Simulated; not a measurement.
# Br4Be2O6B2Sc2, r2SCAN: a self-consistent calculation at fixed positions

Program: an electronic-structure code (development build), plane waves with its own PAW datasets. The cell is a stack of two films. It was generated, and needn't be a real material.

## Input

Lengths are in Å, energies in eV and positions fractional. Keys for the starting density, mixing and convergence are left out.

```yaml
crystal:
  lattice:
    - [5.709382, 0.096903, 0.075391]
    - [-2.318526, 4.617132, 0.040844]
    - [0.143899, 0.170783, 11.069234]
  atoms:
    - { symbol: Br, position: [0.303629, 0.387738, 0.342491] }
    - { symbol: Br, position: [0.782316, 0.153628, 0.223851] }
    - { symbol: Br, position: [0.940899, 0.743151, 0.492931] }
    - { symbol: Br, position: [0.112429, 0.794626, 0.107249] }
    - { symbol: Be, position: [0.046685, 0.536586, 0.287204] }
    - { symbol: Be, position: [0.054592, 0.012855, 0.275503] }
    - { symbol: O, position: [0.465536, 0.456301, 0.911267] }
    - { symbol: O, position: [0.773281, 0.200675, 0.925254] }
    - { symbol: O, position: [0.080054, 0.757207, 0.921187] }
    - { symbol: O, position: [0.742518, 0.805056, 0.729859] }
    - { symbol: O, position: [0.451524, 0.086854, 0.76075] }
    - { symbol: O, position: [0.159857, 0.483274, 0.725972] }
    - { symbol: B, position: [0.756491, 0.485429, 0.922261] }
    - { symbol: B, position: [0.445627, 0.857743, 0.736628] }
    - { symbol: Sc, position: [0.790323, 0.47184, 0.665588] }
    - { symbol: Sc, position: [0.113479, 0.135949, 0.843562] }
kpoints:
  mp_grid: { grid: [4, 4, 2], shift: [0.0, 0.5, 0.5] }
magnetization:
  spin_polarized: false
scf:
  occupations: { method: fermi_dirac }
  lower_state_search: "off"
hamiltonian:
  pseudopotentials: { kind: paw }
  xc: r2scan
basis:
  ecutwfc: 500
```

## Result

- Free energy: -19370.6802 eV per cell, -1210.6675 eV per atom (its zero depends on the PAW datasets)
- Energy extrapolated to zero smearing: -19370.6799 eV per cell
- Valence electrons: 96
- k-points at the start of the run: 16
- Spin: not polarised

Electrons near each atom are the smooth valence density's integral over a sphere (radii in Å: Br 1.40, Be 1.31, O 0.95, B 1.15, Sc 1.40). The spheres may overlap, only waves up to 11 Å⁻¹ are summed, and the values aren't ionic charges.

| Atom | Electrons |
|---|---|
| Br 1 | 6.33 |
| Br 2 | 6.29 |
| Br 3 | 6.26 |
| Br 4 | 6.19 |
| Be 5 | 2.28 |
| Be 6 | 2.31 |
| O 7 | 5.64 |
| O 8 | 5.68 |
| O 9 | 5.66 |
| O 10 | 5.63 |
| O 11 | 6.02 |
| O 12 | 5.60 |
| B 13 | 3.13 |
| B 14 | 4.02 |
| Sc 15 | 9.75 |
| Sc 16 | 9.62 |

Long-wave Fourier components of the smooth valence density, as its integral over the cell times exp(-iG·r), in electrons:

| h k l | d, Å | Re | Im |
|---|---|---|---|
| 0 0 1 | 11.062 | 12.6 | 28.0 |
| 0 0 2 | 5.531 | -19.1 | 13.3 |
| 1 0 0 | 5.143 | 14.8 | 2.78 |
| 1 0 1 | 4.731 | -3.19 | -6.26 |
| 0 1 0 | 4.654 | -5.57 | -3.27 |
| 1 0 -1 | 4.599 | 5.04 | -2.95 |
| 1 -1 0 | 4.578 | 0.46 | -9.97 |
| 0 1 1 | 4.337 | 7.58 | -8.56 |
| 0 1 -1 | 4.244 | 6.26 | -1.53 |
| 1 -1 1 | 4.235 | 3.88 | 1.14 |
| 1 -1 -1 | 4.226 | -7.77 | -2.13 |
| 1 0 2 | 3.838 | 14.8 | -0.64 |
| 1 0 -2 | 3.699 | -6.45 | 2.15 |
| 0 0 3 | 3.688 | 1.65 | 2.70 |

This state isn't known to be the ground state.
